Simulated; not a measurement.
# Cs2FeMoO6, PBE: a self-consistent calculation at fixed positions

Program: an electronic-structure code (development build), plane waves with its own PAW datasets. The cell is a known structure type with other elements put in, then strained and with its atoms displaced. It was generated, and needn't be a real material.

## Input

Lengths are in Å, energies in eV and positions fractional. Keys for the starting density, mixing and convergence are left out.

```yaml
crystal:
  lattice:
    - [5.5e-05, 4.243693, 4.243803]
    - [4.244046, -0.000274, 4.244132]
    - [4.243968, 4.243944, -0.000195]
  atoms:
    - { symbol: Cs, position: [0.269466, 0.204067, 0.286158] }
    - { symbol: Cs, position: [0.734157, 0.791343, 0.703041] }
    - { symbol: Fe, position: [0.54445, 0.49691, 0.46315] }
    - { symbol: Mo, position: [0.97389, 0.963598, 0.034279] }
    - { symbol: O, position: [0.696208, 0.258401, 0.272894] }
    - { symbol: O, position: [0.270001, 0.732438, 0.26332] }
    - { symbol: O, position: [0.227901, 0.764675, 0.740509] }
    - { symbol: O, position: [0.726094, 0.254356, 0.723815] }
    - { symbol: O, position: [0.207125, 0.254996, 0.757655] }
    - { symbol: O, position: [0.726586, 0.773512, 0.279781] }
kpoints:
  mp_grid: { grid: [4, 4, 4], shift: [0.0, 0.0, 0.0] }
magnetization:
  spin_polarized: false
scf:
  occupations: { method: fermi_dirac }
  lower_state_search: "off"
hamiltonian:
  pseudopotentials: { kind: paw }
  xc: pbe
basis:
  ecutwfc: 420
```

## Result

- Free energy: -24177.1480 eV per cell, -2417.7148 eV per atom (its zero depends on the PAW datasets)
- Energy extrapolated to zero smearing: -24176.9764 eV per cell
- Valence electrons: 84
- k-points at the start of the run: 36
- Spin: not polarised

Electrons near each atom are the smooth valence density's integral over a sphere (radii in Å: Cs 1.40, Fe 1.40, Mo 1.40, O 0.95). The spheres may overlap, only waves up to 11 Å⁻¹ are summed, and the values aren't ionic charges.

| Atom | Electrons |
|---|---|
| Cs 1 | 6.79 |
| Cs 2 | 6.79 |
| Fe 3 | 15.94 |
| Mo 4 | 12.45 |
| O 5 | 5.54 |
| O 6 | 5.48 |
| O 7 | 5.48 |
| O 8 | 5.50 |
| O 9 | 5.42 |
| O 10 | 5.68 |

Long-wave Fourier components of the smooth valence density, as its integral over the cell times exp(-iG·r), in electrons:

| h k l | d, Å | Re | Im |
|---|---|---|---|
| 0 1 0 | 4.901 | -0.12 | 2.02 |
| 0 0 1 | 4.901 | -9.07 | -5.30 |
| 1 1 1 | 4.900 | -1.94 | 2.04 |
| 1 0 0 | 4.900 | -5.79 | 5.23 |
| 1 1 0 | 4.244 | 21.9 | 1.38 |
| 0 1 1 | 4.244 | 22.4 | 2.84 |
| 1 0 1 | 4.244 | 23.8 | 1.07 |
| 0 1 -1 | 3.001 | 14.1 | 0.26 |
| 1 2 1 | 3.001 | 15.3 | 4.70 |
| 1 -1 0 | 3.001 | 15.1 | -3.87 |
| 1 1 2 | 3.001 | 15.4 | -0.43 |
| 1 0 -1 | 3.001 | 14.7 | -8.57 |
| 2 1 1 | 3.001 | 15.1 | -0.33 |
| 1 2 0 | 2.559 | -6.90 | 6.07 |

This state isn't known to be the ground state.
